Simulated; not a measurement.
# Ho6C3B2Cl3, r2SCAN: a self-consistent calculation at fixed positions

Program: an electronic-structure code (development build), plane waves with its own PAW datasets. The cell is a known structure type with other elements put in, at an estimated volume. It was generated, and needn't be a real material.

## Input

Lengths are in Å, energies in eV and positions fractional. Keys for the starting density, mixing and convergence are left out.

```yaml
crystal:
  lattice:
    - [8.039376, 0.0, 0.0]
    - [0.0, 3.57856, 0.0]
    - [-3.659841, 0.0, 8.822566]
  atoms:
    - { symbol: Ho, position: [0.37219, 0.5, 0.22227] }
    - { symbol: Ho, position: [0.62781, 0.5, 0.77773] }
    - { symbol: Ho, position: [0.28665, 0.0, 0.48357] }
    - { symbol: Ho, position: [0.71335, 0.0, 0.51643] }
    - { symbol: C, position: [0.5, 0.5, 0.5] }
    - { symbol: B, position: [0.0928, 0.0, 0.065] }
    - { symbol: B, position: [0.9072, 0.0, 0.935] }
    - { symbol: Cl, position: [0.65045, 0.0, 0.18683] }
    - { symbol: Cl, position: [0.34955, 0.0, 0.81317] }
    - { symbol: Cl, position: [0.0, 0.5, 0.5] }
    - { symbol: Ho, position: [0.94329, 0.5, 0.16333] }
    - { symbol: Ho, position: [0.05671, 0.5, 0.83667] }
    - { symbol: C, position: [0.1673, 0.0, 0.2264] }
    - { symbol: C, position: [0.8327, 0.0, 0.7736] }
kpoints:
  mp_grid: { grid: [3, 5, 2], shift: [0.0, 0.5, 0.0] }
magnetization:
  spin_polarized: false
scf:
  occupations: { method: fermi_dirac, width: 0.0287 }
  lower_state_search: standard
hamiltonian:
  pseudopotentials: { kind: paw }
  xc: r2scan
basis:
  ecutwfc: 500
```

## Result

- Free energy: -72301.1231 eV per cell, -5164.3659 eV per atom (its zero depends on the PAW datasets)
- Energy extrapolated to zero smearing: -72300.9481 eV per cell
- Valence electrons: 165
- k-points at the start of the run: 12
- Spin: not polarised

Electrons near each atom are the smooth valence density's integral over a sphere (radii in Å: Ho 1.40, C 1.06, B 1.15, Cl 1.28). The spheres may overlap, only waves up to 11 Å⁻¹ are summed, and the values aren't ionic charges.

| Atom | Electrons |
|---|---|
| Ho 1 | 19.06 |
| Ho 2 | 19.06 |
| Ho 3 | 19.10 |
| Ho 4 | 19.10 |
| C 5 | 3.75 |
| B 6 | 3.78 |
| B 7 | 3.78 |
| Cl 8 | 6.26 |
| Cl 9 | 6.26 |
| Cl 10 | 6.28 |
| Ho 11 | 19.07 |
| Ho 12 | 19.07 |
| C 13 | 4.19 |
| C 14 | 4.19 |

Long-wave Fourier components of the smooth valence density, as its integral over the cell times exp(-iG·r), in electrons:

| h k l | d, Å | Re | Im |
|---|---|---|---|
| 0 0 1 | 8.823 | -11.1 | 0.00 |
| 1 0 0 | 7.426 | 3.91 | 0.00 |
| 1 0 -1 | 7.201 | 40.2 | 0.00 |
| 1 0 1 | 4.840 | 3.72 | 0.00 |
| 1 0 -2 | 4.656 | -6.36 | 0.00 |
| 0 0 2 | 4.411 | -16.2 | 0.00 |
| 2 0 -1 | 4.016 | -2.77 | 0.00 |
| 2 0 0 | 3.713 | -2.19 | 0.00 |
| 2 0 -2 | 3.600 | -38.1 | 0.00 |
| 0 1 0 | 3.579 | -19.2 | 0.00 |
| 0 1 1 | 3.316 | -35.0 | 0.00 |
| 0 1 -1 | 3.316 | -35.0 | 0.00 |
| 1 0 2 | 3.281 | 13.2 | 0.00 |
| 1 1 0 | 3.224 | -13.8 | 0.00 |

This state isn't known to be the ground state.
